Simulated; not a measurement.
# O5CuRbBa2, r2SCAN with spin-orbit coupling: a self-consistent calculation at fixed positions

Program: an electronic-structure code (development build), plane waves with its own PAW datasets. The cell is a known structure type with other elements put in, then strained and with its atoms displaced. It was generated, and needn't be a real material.

## Input

Lengths are in Å, energies in eV and positions fractional. Keys for the starting density, mixing and convergence are left out.

```yaml
crystal:
  lattice:
    - [4.020874, -0.008875, -0.036575]
    - [-0.008875, 4.105044, -0.092808]
    - [-0.090629, -0.229972, 9.97235]
  atoms:
    - { symbol: O, position: [0.506305, 0.503163, 0.996699] }
    - { symbol: Cu, position: [0.026651, 0.934385, 0.510798] }
    - { symbol: O, position: [0.472551, 0.977629, 0.508709] }
    - { symbol: O, position: [0.000234, 0.480579, 0.486827] }
    - { symbol: Rb, position: [0.002371, 0.015278, 0.993216] }
    - { symbol: O, position: [0.994911, 0.034946, 0.301858] }
    - { symbol: O, position: [0.015178, 0.970441, 0.690306] }
    - { symbol: Ba, position: [0.485534, 0.506116, 0.308043] }
    - { symbol: Ba, position: [0.5132, 0.504587, 0.697388] }
kpoints:
  mp_grid: { grid: [5, 5, 2], shift: [0.0, 0.0, 0.0] }
magnetization:
  noncollinear: true
  spin_orbit: true
scf:
  occupations: { method: fermi_dirac }
hamiltonian:
  pseudopotentials: { kind: paw_fr }
  xc: r2scan
basis:
  ecutwfc: 500
```

## Result

- Free energy: -24649.1277 eV per cell, -2738.7920 eV per atom (its zero depends on the PAW datasets)
- Energy extrapolated to zero smearing: -24649.0067 eV per cell
- Valence electrons: 78
- k-points at the start of the run: 26
- Spin: spinor wavefunctions, with every site's spin moment under 0.01 μB

Electrons near each atom are the smooth valence density's integral over a sphere (radii in Å: O 0.95, Cu 1.40, Rb 1.40, Ba 1.40). The spheres may overlap, only waves up to 11 Å⁻¹ are summed, and the values aren't ionic charges.

| Atom | Electrons |
|---|---|
| O 1 | 5.43 |
| Cu 2 | 19.51 |
| O 3 | 5.62 |
| O 4 | 5.58 |
| Rb 5 | 7.48 |
| O 6 | 5.49 |
| O 7 | 5.62 |
| Ba 8 | 7.37 |
| Ba 9 | 7.36 |

Long-wave Fourier components of the smooth valence density, as its integral over the cell times exp(-iG·r), in electrons:

| h k l | d, Å | Re | Im |
|---|---|---|---|
| 0 0 1 | 9.963 | -26.1 | 1.52 |
| 0 0 2 | 4.982 | 21.4 | -1.26 |
| 0 1 0 | 4.102 | 14.6 | 6.28 |
| 1 0 0 | 4.020 | 16.0 | -3.81 |
| 0 1 -1 | 3.856 | -11.8 | -8.60 |
| 1 0 -1 | 3.752 | -15.4 | 3.42 |
| 0 1 1 | 3.733 | -16.6 | -5.14 |
| 1 0 1 | 3.705 | -15.3 | 4.06 |
| 0 0 3 | 3.321 | 1.18 | 3.81 |
| 0 1 -2 | 3.240 | 9.91 | 9.12 |
| 1 0 -2 | 3.157 | 13.0 | -1.82 |
| 1 0 2 | 3.101 | 12.0 | -3.92 |
| 0 1 2 | 3.098 | 13.6 | 2.06 |
| 1 -1 0 | 2.878 | 26.2 | -7.01 |

A later search on this cell and these settings reached a state 34 meV per atom lower, so the state above isn't the ground state.
